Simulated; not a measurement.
# CaB6, r2SCAN: a self-consistent calculation at fixed positions

Program: an electronic-structure code (development build), plane waves with its own PAW datasets. The cell matches entry 1011310 of the Crystallography Open Database, at 0.983 times its volume per atom.

## Input

Lengths are in Å, energies in eV and positions fractional. Keys for the starting density, mixing and convergence are left out.

```yaml
crystal:
  lattice:
    - [4.120784, 0.0, 0.0]
    - [0.0, 4.120784, 0.0]
    - [0.0, 0.0, 4.120784]
  atoms:
    - { symbol: Ca, position: [0.5, 0.5, 0.5] }
    - { symbol: B, position: [0.0, 0.0, 0.293] }
    - { symbol: B, position: [0.0, 0.0, 0.707] }
    - { symbol: B, position: [0.293, 0.0, 0.0] }
    - { symbol: B, position: [0.707, 0.0, 0.0] }
    - { symbol: B, position: [0.0, 0.293, 0.0] }
    - { symbol: B, position: [0.0, 0.707, 0.0] }
kpoints:
  mp_grid: { grid: [5, 5, 5], shift: [0.5, 0.5, 0.5] }
magnetization:
  spin_polarized: false
scf:
  occupations: { method: fermi_dirac }
  lower_state_search: "off"
hamiltonian:
  pseudopotentials: { kind: paw }
  xc: r2scan
basis:
  ecutwfc: 500
```

## Result

- Free energy: -2764.2466 eV per cell, -394.8924 eV per atom (its zero depends on the PAW datasets)
- Energy extrapolated to zero smearing: -2764.2465 eV per cell
- Valence electrons: 28
- k-points at the start of the run: 10
- Spin: not polarised

Electrons near each atom are the smooth valence density's integral over a sphere (radii in Å: Ca 1.40, B 1.15). The spheres may overlap, only waves up to 11 Å⁻¹ are summed, and the values aren't ionic charges.

| Atom | Electrons |
|---|---|
| Ca 1 | 8.32 |
| B 2 | 3.70 |
| B 3 | 3.70 |
| B 4 | 3.70 |
| B 5 | 3.70 |
| B 6 | 3.70 |
| B 7 | 3.70 |

Long-wave Fourier components of the smooth valence density, as its integral over the cell times exp(-iG·r), in electrons:

| h k l | d, Å | Re | Im |
|---|---|---|---|
| 0 0 1 | 4.121 | 0.19 | 0.00 |
| 0 1 0 | 4.121 | 0.19 | 0.00 |
| 1 0 0 | 4.121 | 0.19 | 0.00 |
| 0 1 1 | 2.914 | 6.69 | 0.00 |
| 0 1 -1 | 2.914 | 6.69 | 0.00 |
| 1 0 1 | 2.914 | 6.69 | 0.00 |
| 1 0 -1 | 2.914 | 6.69 | 0.00 |
| 1 1 0 | 2.914 | 6.69 | 0.00 |
| 1 -1 0 | 2.914 | 6.69 | 0.00 |
| 1 1 1 | 2.379 | -6.03 | 0.00 |
| 1 1 -1 | 2.379 | -6.03 | 0.00 |
| 1 -1 1 | 2.379 | -6.03 | 0.00 |
| 1 -1 -1 | 2.379 | -6.03 | 0.00 |
| 0 0 2 | 2.060 | 5.08 | 0.00 |

This state isn't known to be the ground state.
